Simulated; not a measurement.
# PaO2, a composed functional: a self-consistent calculation at fixed positions

Program: an electronic-structure code (development build), plane waves with its own PAW datasets. The cell matches entry 9009026 of the Crystallography Open Database, at 0.984 times its volume per atom.

## Input

Lengths are in Å, energies in eV and positions fractional. Keys for the starting density, mixing and convergence are left out.

```yaml
crystal:
  lattice:
    - [0.0, 2.737907, 2.737907]
    - [2.737907, 0.0, 2.737907]
    - [2.737907, 2.737907, 0.0]
  atoms:
    - { symbol: Pa, position: [0.0, 0.0, 0.0] }
    - { symbol: O, position: [0.25, 0.25, 0.25] }
    - { symbol: O, position: [0.75, 0.75, 0.75] }
kpoints:
  mp_grid: { grid: [6, 6, 6], shift: [0.0, 0.0, 0.0] }
magnetization:
  spin_polarized: false
scf:
  occupations: { method: fermi_dirac, width: 0.0586 }
  lower_state_search: "off"
hamiltonian:
  pseudopotentials: { kind: paw }
  xc: { exchange: r2scan, correlation: pbesol }
basis:
  ecutwfc: 500
```

## Result

- Free energy: -14819.7703 eV per cell, -4939.9234 eV per atom (its zero depends on the PAW datasets)
- Energy extrapolated to zero smearing: -14819.7562 eV per cell
- Valence electrons: 25
- k-points at the start of the run: 16
- Spin: not polarised

Electrons near each atom are the smooth valence density's integral over a sphere (radii in Å: Pa 1.40, O 0.95). The spheres may overlap, only waves up to 11 Å⁻¹ are summed, and the values aren't ionic charges.

| Atom | Electrons |
|---|---|
| Pa 1 | 9.72 |
| O 2 | 5.81 |
| O 3 | 5.81 |

Long-wave Fourier components of the smooth valence density, as its integral over the cell times exp(-iG·r), in electrons:

| h k l | d, Å | Re | Im |
|---|---|---|---|
| 0 0 1 | 3.162 | 5.16 | 0.00 |
| 0 1 0 | 3.162 | 5.16 | 0.00 |
| 1 0 0 | 3.162 | 5.16 | 0.00 |
| 1 1 1 | 3.162 | 5.16 | 0.00 |
| 0 1 1 | 2.738 | -4.57 | 0.00 |
| 1 0 1 | 2.738 | -4.57 | 0.00 |
| 1 1 0 | 2.738 | -4.57 | 0.00 |
| 0 1 -1 | 1.936 | 7.34 | 0.00 |
| 1 0 -1 | 1.936 | 7.34 | 0.00 |
| 1 1 2 | 1.936 | 7.34 | 0.00 |
| 1 -1 0 | 1.936 | 7.34 | 0.00 |
| 1 2 1 | 1.936 | 7.34 | 0.00 |
| 2 1 1 | 1.936 | 7.34 | 0.00 |
| 0 1 2 | 1.651 | 0.62 | 0.00 |

This state isn't known to be the ground state.
